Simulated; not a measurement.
# NaFeZr2F11, r2SCAN: a self-consistent calculation at fixed positions

Program: an electronic-structure code (development build), plane waves with its own PAW datasets. The cell is strained, with displaced atoms. It was generated, and needn't be a real material.

## Input

Lengths are in Å, energies in eV and positions fractional. Keys for the starting density, mixing and convergence are left out.

```yaml
crystal:
  lattice:
    - [4.646139, 3.402019, -0.070958]
    - [4.645776, -3.40153, 0.017934]
    - [3.552116, 0.092018, -7.193626]
  atoms:
    - { symbol: Na, position: [0.95686, 0.046249, 0.01227] }
    - { symbol: Fe, position: [0.978711, 0.003563, 0.51134] }
    - { symbol: Zr, position: [0.505154, 0.56021, 0.741082] }
    - { symbol: Zr, position: [0.501139, 0.501329, 0.2345] }
    - { symbol: F, position: [0.514302, 0.46567, 0.490179] }
    - { symbol: F, position: [0.313404, 0.691503, 0.999393] }
    - { symbol: F, position: [0.661977, 0.340174, 0.037613] }
    - { symbol: F, position: [0.222351, 0.232634, 0.347749] }
    - { symbol: F, position: [0.765584, 0.740629, 0.634554] }
    - { symbol: F, position: [0.274666, 0.255206, 0.911634] }
    - { symbol: F, position: [0.726311, 0.735167, 0.11318] }
    - { symbol: F, position: [0.224063, 0.809058, 0.700112] }
    - { symbol: F, position: [0.224466, 0.799526, 0.313347] }
    - { symbol: F, position: [0.778162, 0.208846, 0.321128] }
    - { symbol: F, position: [0.81123, 0.225606, 0.681124] }
kpoints:
  mp_grid: { grid: [4, 4, 3], shift: [0.0, 0.5, 0.0] }
magnetization:
  spin_polarized: false
scf:
  occupations: { method: fermi_dirac }
  lower_state_search: "off"
hamiltonian:
  pseudopotentials: { kind: paw }
  xc: r2scan
basis:
  ecutwfc: 500
```

## Result

- Free energy: -23288.9131 eV per cell, -1552.5942 eV per atom (its zero depends on the PAW datasets)
- Energy extrapolated to zero smearing: -23288.9128 eV per cell
- Valence electrons: 126
- k-points at the start of the run: 24
- Spin: not polarised

Electrons near each atom are the smooth valence density's integral over a sphere (radii in Å: Na 1.40, Fe 1.40, Zr 1.40, F 0.96). The spheres may overlap, only waves up to 11 Å⁻¹ are summed, and the values aren't ionic charges.

| Atom | Electrons |
|---|---|
| Na 1 | 8.43 |
| Fe 2 | 15.50 |
| Zr 3 | 10.33 |
| Zr 4 | 10.51 |
| F 5 | 6.80 |
| F 6 | 6.74 |
| F 7 | 6.84 |
| F 8 | 6.72 |
| F 9 | 6.83 |
| F 10 | 6.69 |
| F 11 | 6.78 |
| F 12 | 6.80 |
| F 13 | 6.75 |
| F 14 | 6.77 |
| F 15 | 6.74 |

Long-wave Fourier components of the smooth valence density, as its integral over the cell times exp(-iG·r), in electrons:

| h k l | d, Å | Re | Im |
|---|---|---|---|
| 0 0 1 | 7.171 | -7.26 | -2.80 |
| 0 1 0 | 5.293 | -1.25 | -0.83 |
| 1 0 0 | 5.234 | -3.20 | 3.86 |
| 1 0 1 | 5.009 | -11.6 | -0.59 |
| 0 1 1 | 4.929 | -16.2 | 1.47 |
| 1 1 1 | 4.597 | -9.36 | -1.83 |
| 1 1 0 | 4.154 | 53.5 | -6.35 |
| 0 1 -1 | 3.804 | -2.46 | -1.20 |
| 1 0 -1 | 3.725 | -9.01 | -5.04 |
| 1 1 2 | 3.637 | 3.68 | 2.71 |
| 0 0 2 | 3.586 | 7.22 | -6.73 |
| 1 0 2 | 3.490 | 42.0 | 3.44 |
| 0 1 2 | 3.420 | 34.8 | -4.57 |
| 1 -1 0 | 3.401 | 31.8 | 3.83 |

This state isn't known to be the ground state.
